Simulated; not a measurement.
# Pt3PrB2, a composed functional: a self-consistent calculation at fixed positions

Program: an electronic-structure code (development build), plane waves with its own PAW datasets. The cell is a known structure type with other elements put in, at an estimated volume. It was generated, and needn't be a real material.

## Input

Lengths are in Å, energies in eV and positions fractional. Keys for the starting density, mixing and convergence are left out.

```yaml
crystal:
  lattice:
    - [2.785773, 4.825095, 0.0]
    - [-2.785773, 4.825095, 0.0]
    - [0.0, 0.0, 3.167854]
  atoms:
    - { symbol: Pt, position: [0.5, 0.5, 0.5] }
    - { symbol: Pt, position: [0.5, 0.0, 0.5] }
    - { symbol: Pt, position: [0.0, 0.5, 0.5] }
    - { symbol: Pr, position: [0.0, 0.0, 0.0] }
    - { symbol: B, position: [0.3333, 0.3334, 0.0] }
    - { symbol: B, position: [0.6666, 0.6667, 0.0] }
kpoints:
  mp_grid: { grid: [2, 2, 4], shift: [0, 0, 0] }
magnetization:
  spin_polarized: false
scf:
  occupations: { method: fermi_dirac }
hamiltonian:
  pseudopotentials: { kind: paw }
  xc:
    exchange: pbe
    correlation: pbe
    exx: { coeff: 0.358, omega: 0.281 }
basis:
  ecutwfc: 420
```

## Result

The hybrid ran on the mesh above. Its free energy and density were then corrected to a 4×4×6 mesh, by adding the change that a PBE run showed between the two meshes.

- Free energy: -44831.9734 eV per cell, -7471.9956 eV per atom (its zero depends on the PAW datasets)
- Valence electrons: 73
- Spin: not polarised

Electrons near each atom are the smooth valence density's integral over a sphere (radii in Å: Pt 1.40, Pr 1.40, B 1.15). The spheres may overlap, only waves up to 11 Å⁻¹ are summed, and the values aren't ionic charges.

| Atom | Electrons |
|---|---|
| Pt 1 | 17.34 |
| Pt 2 | 17.34 |
| Pt 3 | 17.34 |
| Pr 4 | 10.44 |
| B 5 | 2.92 |
| B 6 | 2.92 |

Long-wave Fourier components of the smooth valence density, as its integral over the cell times exp(-iG·r), in electrons:

| h k l | d, Å | Re | Im |
|---|---|---|---|
| 0 1 0 | 4.825 | -7.78 | 0.00 |
| 1 0 0 | 4.825 | -7.78 | 0.00 |
| 1 1 0 | 4.825 | -7.78 | 0.00 |
| 0 0 1 | 3.168 | -25.4 | 0.00 |
| 1 -1 0 | 2.786 | -2.98 | 0.00 |
| 1 2 0 | 2.786 | -2.98 | 0.00 |
| 2 1 0 | 2.786 | -2.98 | 0.00 |
| 0 1 1 | 2.648 | 13.0 | 0.00 |
| 0 1 -1 | 2.648 | 12.9 | 0.00 |
| 1 0 1 | 2.648 | 13.0 | 0.00 |
| 1 0 -1 | 2.648 | 12.9 | 0.00 |
| 1 1 1 | 2.648 | 12.9 | 0.00 |
| 1 1 -1 | 2.648 | 13.0 | 0.00 |
| 0 2 0 | 2.413 | 28.5 | 0.00 |

A later search on this cell and these settings reached a state 62 meV per atom lower, so the state above isn't the ground state.
